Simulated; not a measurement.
# Ir3, PBE: a self-consistent calculation at fixed positions

Program: an electronic-structure code (development build), plane waves with its own PAW datasets. The cell is a crystal's, with a point defect. It was generated, and needn't be a real material.

## Input

Lengths are in Å, energies in eV and positions fractional. Keys for the starting density, mixing and convergence are left out.

```yaml
crystal:
  lattice:
    - [4.048917, 0.0003, 0.03927]
    - [0.0003, 3.991648, -0.008382]
    - [0.03927, -0.008382, 3.978286]
  atoms:
    - { symbol: Ir, position: [0.009368, 0.516504, 0.515786] }
    - { symbol: Ir, position: [0.475419, 0.006817, 0.464071] }
    - { symbol: Ir, position: [0.509418, 0.500859, 0.023809] }
kpoints:
  mp_grid: { grid: [5, 5, 5], shift: [0.5, 0.5, 0.5] }
magnetization:
  spin_polarized: false
scf:
  occupations: { method: gaussian, width: 0.035 }
  lower_state_search: "off"
hamiltonian:
  pseudopotentials: { kind: paw }
  xc: pbe
basis:
  ecutwfc: 420
```

## Result

- Free energy: -35802.2118 eV per cell, -11934.0706 eV per atom (its zero depends on the PAW datasets)
- Energy extrapolated to zero smearing: -35802.2095 eV per cell
- Valence electrons: 51
- k-points at the start of the run: 63
- Spin: not polarised

Electrons near each atom are the smooth valence density's integral over a sphere (radii in Å: Ir 1.40). The spheres may overlap, only waves up to 11 Å⁻¹ are summed, and the values aren't ionic charges.

| Atom | Electrons |
|---|---|
| Ir 1 | 15.62 |
| Ir 2 | 15.67 |
| Ir 3 | 15.67 |

Long-wave Fourier components of the smooth valence density, as its integral over the cell times exp(-iG·r), in electrons:

| h k l | d, Å | Re | Im |
|---|---|---|---|
| 1 0 0 | 4.048 | -12.2 | -1.92 |
| 0 1 0 | 3.992 | -12.2 | 0.81 |
| 0 0 1 | 3.978 | -12.0 | -3.39 |
| 1 0 1 | 2.865 | -9.71 | 6.99 |
| 1 1 0 | 2.843 | -9.13 | -0.12 |
| 1 -1 0 | 2.842 | -9.10 | -2.73 |
| 0 1 -1 | 2.824 | -8.78 | 1.06 |
| 0 1 1 | 2.812 | -9.09 | -2.10 |
| 1 0 -1 | 2.810 | -9.14 | -1.88 |
| 1 -1 1 | 2.331 | 21.0 | 1.14 |
| 1 1 1 | 2.325 | 20.9 | -1.00 |
| 1 1 -1 | 2.301 | 21.3 | -0.66 |
| 1 -1 -1 | 2.294 | 21.2 | 1.49 |
| 2 0 0 | 2.024 | 17.1 | 0.37 |

This state isn't known to be the ground state.
